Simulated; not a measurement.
# H8F2N2, r2SCAN: a self-consistent calculation at fixed positions

Program: an electronic-structure code (development build), plane waves with its own PAW datasets. The cell is strained, with displaced atoms. It was generated, and needn't be a real material.

## Input

Lengths are in Å, energies in eV and positions fractional. Keys for the starting density, mixing and convergence are left out.

```yaml
crystal:
  lattice:
    - [2.046904, 3.923967, 0.091097]
    - [-2.431821, 4.1462, -1.4e-05]
    - [0.147035, 0.084865, 7.291682]
  atoms:
    - { symbol: H, position: [0.466294, 0.082348, 0.423965] }
    - { symbol: H, position: [0.92428, 0.539866, 0.925784] }
    - { symbol: H, position: [0.452083, 0.43695, 0.433063] }
    - { symbol: H, position: [0.534706, 0.919681, 0.928401] }
    - { symbol: H, position: [0.090197, 0.446575, 0.417863] }
    - { symbol: H, position: [0.536102, 0.562309, 0.923075] }
    - { symbol: H, position: [0.335931, 0.317989, 0.221364] }
    - { symbol: H, position: [0.678797, 0.669563, 0.720606] }
    - { symbol: F, position: [0.340523, 0.341682, 0.999883] }
    - { symbol: F, position: [0.664654, 0.664047, 0.482558] }
    - { symbol: "N", position: [0.302868, 0.35266, 0.379243] }
    - { symbol: "N", position: [0.65807, 0.666002, 0.879285] }
kpoints:
  mp_grid: { grid: [5, 5, 3], shift: [0.0, 0.0, 0.5] }
magnetization:
  spin_polarized: false
scf:
  occupations: { method: fermi_dirac }
  lower_state_search: "off"
hamiltonian:
  pseudopotentials: { kind: paw }
  xc: r2scan
total_charge: 1
basis:
  ecutwfc: 500
```

## Result

- Free energy: -2515.2629 eV per cell, -209.6052 eV per atom (its zero depends on the PAW datasets)
- Energy extrapolated to zero smearing: -2515.1258 eV per cell
- Valence electrons: 31
- k-points at the start of the run: 38
- Spin: not polarised

Electrons near each atom are the smooth valence density's integral over a sphere (radii in Å: H 0.66, F 0.96, N 1.02). The spheres may overlap, only waves up to 11 Å⁻¹ are summed, and the values aren't ionic charges.

| Atom | Electrons |
|---|---|
| H 1 | 0.71 |
| H 2 | 0.85 |
| H 3 | 0.91 |
| H 4 | 0.80 |
| H 5 | 1.38 |
| H 6 | 1.07 |
| H 7 | 0.71 |
| H 8 | 0.71 |
| F 9 | 6.55 |
| F 10 | 6.53 |
| N 11 | 5.61 |
| N 12 | 5.51 |

Long-wave Fourier components of the smooth valence density, as its integral over the cell times exp(-iG·r), in electrons:

| h k l | d, Å | Re | Im |
|---|---|---|---|
| 0 0 1 | 7.285 | 0.05 | -0.75 |
| 0 1 0 | 4.073 | -12.9 | 0.31 |
| 1 1 0 | 4.020 | -11.7 | -0.03 |
| 1 0 0 | 3.748 | -11.6 | -0.42 |
| 0 0 2 | 3.643 | 13.1 | 11.7 |
| 0 1 -1 | 3.594 | 5.65 | -4.73 |
| 1 1 1 | 3.559 | 6.24 | 5.26 |
| 0 1 1 | 3.517 | -5.40 | -3.63 |
| 1 1 -1 | 3.482 | -4.84 | 3.90 |
| 1 0 1 | 3.399 | -6.37 | -4.25 |
| 1 0 -1 | 3.270 | 4.72 | -3.74 |
| 0 1 -2 | 2.750 | -4.66 | 4.85 |
| 1 1 2 | 2.735 | -3.63 | -4.25 |
| 0 1 2 | 2.682 | -6.75 | -4.77 |

This state isn't known to be the ground state.
